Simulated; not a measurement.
# Hg2In4S8, PBE: a self-consistent calculation at fixed positions

Program: an electronic-structure code (development build), plane waves with its own PAW datasets. The cell is a slab in vacuum. It was generated, and needn't be a real material.

## Input

Lengths are in Å, energies in eV and positions fractional. Keys for the starting density, mixing and convergence are left out.

```yaml
crystal:
  lattice:
    - [13.762158, 0.0, 0.0]
    - [2.308071, 7.207504, 0.0]
    - [0.0, 0.0, 12.344322]
  atoms:
    - { symbol: Hg, position: [0.324525, 0.211507, 0.186143] }
    - { symbol: Hg, position: [0.688454, 0.031067, 0.247762] }
    - { symbol: In, position: [0.7856, 0.480596, 0.085877] }
    - { symbol: In, position: [0.002386, 0.116327, 0.213465] }
    - { symbol: In, position: [0.001111, 0.622976, 0.224301] }
    - { symbol: In, position: [0.502723, 0.620366, 0.2287] }
    - { symbol: S, position: [0.436946, 0.644005, 0.025932] }
    - { symbol: S, position: [0.917985, 0.617041, 0.029709] }
    - { symbol: S, position: [0.636302, 0.766989, 0.147651] }
    - { symbol: S, position: [0.421179, 0.162466, 0.009928] }
    - { symbol: S, position: [0.636122, 0.328681, 0.1488] }
    - { symbol: S, position: [0.127476, 0.309543, 0.151499] }
    - { symbol: S, position: [0.13612, 0.799879, 0.170958] }
    - { symbol: S, position: [0.927935, 0.175101, 0.034066] }
kpoints:
  mp_grid: { grid: [2, 3, 1], shift: [0.5, 0.0, 0.0] }
magnetization:
  spin_polarized: false
scf:
  occupations: { method: fermi_dirac }
  lower_state_search: "off"
hamiltonian:
  pseudopotentials: { kind: paw }
  xc: pbe
basis:
  ecutwfc: 420
```

## Result

- Free energy: -57228.4068 eV per cell, -4087.7433 eV per atom (its zero depends on the PAW datasets)
- Energy extrapolated to zero smearing: -57228.1262 eV per cell
- Valence electrons: 140
- k-points at the start of the run: 3
- Spin: not polarised

Electrons near each atom are the smooth valence density's integral over a sphere (radii in Å: Hg 1.40, In 1.40, S 1.32). The spheres may overlap, only waves up to 11 Å⁻¹ are summed, and the values aren't ionic charges.

| Atom | Electrons |
|---|---|
| Hg 1 | 18.44 |
| Hg 2 | 18.48 |
| In 3 | 11.35 |
| In 4 | 11.37 |
| In 5 | 11.29 |
| In 6 | 11.33 |
| S 7 | 4.88 |
| S 8 | 5.11 |
| S 9 | 5.16 |
| S 10 | 4.89 |
| S 11 | 5.18 |
| S 12 | 5.12 |
| S 13 | 5.06 |
| S 14 | 5.13 |

Long-wave Fourier components of the smooth valence density, as its integral over the cell times exp(-iG·r), in electrons:

| h k l | d, Å | Re | Im |
|---|---|---|---|
| 1 0 0 | 13.107 | -0.79 | 13.2 |
| 0 0 1 | 12.344 | 60.9 | -102 |
| 1 0 1 | 8.986 | 9.48 | 5.22 |
| 1 0 -1 | 8.986 | -6.95 | 4.04 |
| 1 1 0 | 7.330 | -13.9 | -0.89 |
| 0 1 0 | 7.207 | -1.38 | -14.9 |
| 2 0 0 | 6.553 | 10.0 | 1.70 |
| 1 1 1 | 6.302 | -1.01 | -1.67 |
| 1 1 -1 | 6.302 | -13.1 | -22.4 |
| 0 1 1 | 6.224 | -22.0 | -14.4 |
| 0 1 -1 | 6.224 | -0.22 | -3.25 |
| 0 0 2 | 6.172 | -44.0 | -58.8 |
| 2 1 0 | 5.810 | 0.07 | 7.74 |
| 2 0 1 | 5.788 | -7.92 | 8.56 |

This state isn't known to be the ground state.
